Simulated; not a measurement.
# Ta2N5, r2SCAN: a self-consistent calculation at fixed positions

Program: an electronic-structure code (development build), plane waves with its own PAW datasets. The cell is disordered. It was generated, and needn't be a real material.

## Input

Lengths are in Å, energies in eV and positions fractional. Keys for the starting density, mixing and convergence are left out.

```yaml
crystal:
  lattice:
    - [4.112446, -0.096679, 0.669525]
    - [0.124238, 4.272384, -0.718804]
    - [-0.657166, 0.364876, 4.427784]
  atoms:
    - { symbol: Ta, position: [0.870695, 0.446825, 0.746454] }
    - { symbol: Ta, position: [0.350212, 0.876071, 0.461427] }
    - { symbol: "N", position: [0.594158, 0.35655, 0.269614] }
    - { symbol: "N", position: [0.681789, 0.957448, 0.899203] }
    - { symbol: "N", position: [0.286027, 0.149384, 0.948821] }
    - { symbol: "N", position: [0.856101, 0.039996, 0.259026] }
    - { symbol: "N", position: [0.375436, 0.677022, 0.944393] }
kpoints:
  mp_grid: { grid: [4, 4, 4], shift: [0.0, 0.5, 0.5] }
magnetization:
  spin_polarized: false
scf:
  occupations: { method: fermi_dirac, width: 0.0169 }
  lower_state_search: "off"
hamiltonian:
  pseudopotentials: { kind: paw }
  xc: r2scan
basis:
  ecutwfc: 500
```

## Result

- Free energy: -21800.2688 eV per cell, -3114.3241 eV per atom (its zero depends on the PAW datasets)
- Energy extrapolated to zero smearing: -21800.2662 eV per cell
- Valence electrons: 51
- k-points at the start of the run: 32
- Spin: not polarised

Electrons near each atom are the smooth valence density's integral over a sphere (radii in Å: Ta 1.40, N 1.02). The spheres may overlap, only waves up to 11 Å⁻¹ are summed, and the values aren't ionic charges.

| Atom | Electrons |
|---|---|
| Ta 1 | 10.83 |
| Ta 2 | 10.85 |
| N 3 | 4.59 |
| N 4 | 4.72 |
| N 5 | 4.55 |
| N 6 | 4.62 |
| N 7 | 4.68 |

Long-wave Fourier components of the smooth valence density, as its integral over the cell times exp(-iG·r), in electrons:

| h k l | d, Å | Re | Im |
|---|---|---|---|
| 0 0 1 | 4.474 | 1.22 | 3.87 |
| 0 1 0 | 4.317 | 3.76 | 0.59 |
| 1 0 0 | 4.167 | -5.31 | 1.51 |
| 0 1 -1 | 3.252 | -0.58 | 3.51 |
| 1 0 1 | 3.065 | -1.72 | 6.11 |
| 1 0 -1 | 3.033 | 1.33 | -2.56 |
| 1 -1 0 | 3.029 | -9.84 | -0.50 |
| 0 1 1 | 2.979 | -2.14 | -9.33 |
| 1 1 0 | 2.968 | 2.03 | -8.89 |
| 1 -1 1 | 2.592 | 5.88 | -1.07 |
| 1 1 -1 | 2.536 | -7.68 | 12.6 |
| 1 -1 -1 | 2.432 | 5.26 | 8.12 |
| 1 1 1 | 2.415 | 2.76 | -3.27 |
| 0 0 2 | 2.237 | -0.80 | 7.85 |

This state isn't known to be the ground state.
